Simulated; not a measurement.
# Ag2Ga2S4, a composed functional: a self-consistent calculation at fixed positions

Program: an electronic-structure code (development build), plane waves with its own PAW datasets. The cell is a known structure type with other elements put in, at an estimated volume. It was generated, and needn't be a real material.

## Input

Lengths are in Å, energies in eV and positions fractional. Keys for the starting density, mixing and convergence are left out.

```yaml
crystal:
  lattice:
    - [0.0, 5.733065, 0.0]
    - [5.733065, 0.0, 0.0]
    - [2.866532, 2.866532, -5.206267]
  atoms:
    - { symbol: Ag, position: [0.0, 0.0, 0.0] }
    - { symbol: Ag, position: [0.75, 0.25, 0.5] }
    - { symbol: Ga, position: [0.5, 0.5, 0.0] }
    - { symbol: Ga, position: [0.25, 0.75, 0.5] }
    - { symbol: S, position: [0.375, 0.4133, 0.75] }
    - { symbol: S, position: [0.5867, 0.125, 0.25] }
    - { symbol: S, position: [0.875, 0.8367, 0.75] }
    - { symbol: S, position: [0.1633, 0.625, 0.25] }
kpoints:
  mp_grid: { grid: [4, 4, 4], shift: [0.0, 0.0, 0.0] }
magnetization:
  spin_polarized: false
scf:
  occupations: { method: tetrahedron }
  lower_state_search: "off"
hamiltonian:
  pseudopotentials: { kind: paw }
  xc:
    exchange: { pbe: { weight: 1.0, kappa: 0.75, mu: 0.1902 } }
    correlation: pbe
basis:
  ecutwfc: 420
```

## Result

- Free energy: -26258.8829 eV per cell, -3282.3604 eV per atom (its zero depends on the PAW datasets)
- Valence electrons: 88
- k-points at the start of the run: 13
- Spin: not polarised

Electrons near each atom are the smooth valence density's integral over a sphere (radii in Å: Ag 1.40, Ga 1.40, S 1.32). The spheres may overlap, only waves up to 11 Å⁻¹ are summed, and the values aren't ionic charges.

| Atom | Electrons |
|---|---|
| Ag 1 | 18.05 |
| Ag 2 | 18.05 |
| Ga 3 | 12.33 |
| Ga 4 | 12.33 |
| S 5 | 5.43 |
| S 6 | 5.43 |
| S 7 | 5.43 |
| S 8 | 5.43 |

Long-wave Fourier components of the smooth valence density, as its integral over the cell times exp(-iG·r), in electrons:

| h k l | d, Å | Re | Im |
|---|---|---|---|
| 0 1 0 | 5.022 | 3.65 | -3.65 |
| 0 1 1 | 5.022 | 3.65 | 3.65 |
| 1 0 0 | 5.022 | 3.65 | 3.65 |
| 1 0 1 | 5.022 | 3.65 | -3.65 |
| 1 1 0 | 3.199 | 45.0 | 11.3 |
| 1 -1 1 | 3.199 | 45.0 | 11.3 |
| 1 -1 -1 | 3.199 | 45.0 | -11.3 |
| 1 1 2 | 3.199 | 45.0 | -11.3 |
| 0 1 2 | 2.969 | 4.53 | -4.53 |
| 0 1 -1 | 2.969 | 4.53 | 4.53 |
| 1 0 2 | 2.969 | 4.53 | 4.53 |
| 1 0 -1 | 2.969 | 4.53 | -4.53 |
| 0 2 1 | 2.866 | 33.0 | 0.00 |
| 2 0 1 | 2.866 | 33.0 | 0.00 |

This state isn't known to be the ground state.
